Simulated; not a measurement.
# NdAu, a composed functional: a self-consistent calculation at fixed positions

Program: an electronic-structure code (development build), plane waves with its own PAW datasets. The cell is a known structure type with other elements put in, then strained and with its atoms displaced. It was generated, and needn't be a real material.

## Input

Lengths are in Å, energies in eV and positions fractional. Keys for the starting density, mixing and convergence are left out.

```yaml
crystal:
  lattice:
    - [3.522794, -0.022615, 0.018906]
    - [-0.022615, 3.505281, -0.053071]
    - [0.018906, -0.053071, 3.611039]
  atoms:
    - { symbol: Nd, position: [0.501353, 0.498418, 0.500316] }
    - { symbol: Au, position: [0.014678, 0.985219, 0.963282] }
kpoints:
  mp_grid: { grid: [5, 5, 5], shift: [0.5, 0.5, 0.5] }
magnetization:
  spin_polarized: false
scf:
  occupations: { method: gaussian, width: 0.1175 }
  lower_state_search: "off"
hamiltonian:
  pseudopotentials: { kind: paw }
  xc: { exchange: { rpbe: 0.25, slater: 0.75 }, correlation: pbe }
basis:
  ecutwfc: 420
```

## Result

- Free energy: -20011.5790 eV per cell, -10005.7895 eV per atom (its zero depends on the PAW datasets)
- Energy extrapolated to zero smearing: -20011.4925 eV per cell
- Valence electrons: 33
- k-points at the start of the run: 63
- Spin: not polarised

Electrons near each atom are the smooth valence density's integral over a sphere (radii in Å: Nd 1.40, Au 1.40). The spheres may overlap, only waves up to 11 Å⁻¹ are summed, and the values aren't ionic charges.

| Atom | Electrons |
|---|---|
| Nd 1 | 11.62 |
| Au 2 | 17.92 |

Long-wave Fourier components of the smooth valence density, as its integral over the cell times exp(-iG·r), in electrons:

| h k l | d, Å | Re | Im |
|---|---|---|---|
| 0 0 1 | 3.610 | 5.10 | 3.12 |
| 1 0 0 | 3.522 | 5.39 | -1.16 |
| 0 1 0 | 3.504 | 5.38 | 1.16 |
| 0 1 -1 | 2.552 | 14.9 | -1.30 |
| 1 0 1 | 2.534 | 14.8 | 1.30 |
| 1 0 -1 | 2.508 | 14.2 | -3.11 |
| 1 -1 0 | 2.500 | 14.4 | -1.87 |
| 0 1 1 | 2.478 | 13.9 | 3.08 |
| 1 1 0 | 2.469 | 14.3 | 0.01 |
| 1 -1 1 | 2.083 | 3.88 | 0.41 |
| 1 1 -1 | 2.051 | 3.64 | -1.67 |
| 1 -1 -1 | 2.028 | 3.18 | -2.82 |
| 1 1 1 | 2.025 | 3.59 | 1.63 |
| 0 0 2 | 1.805 | 7.45 | 2.59 |

This state isn't known to be the ground state.
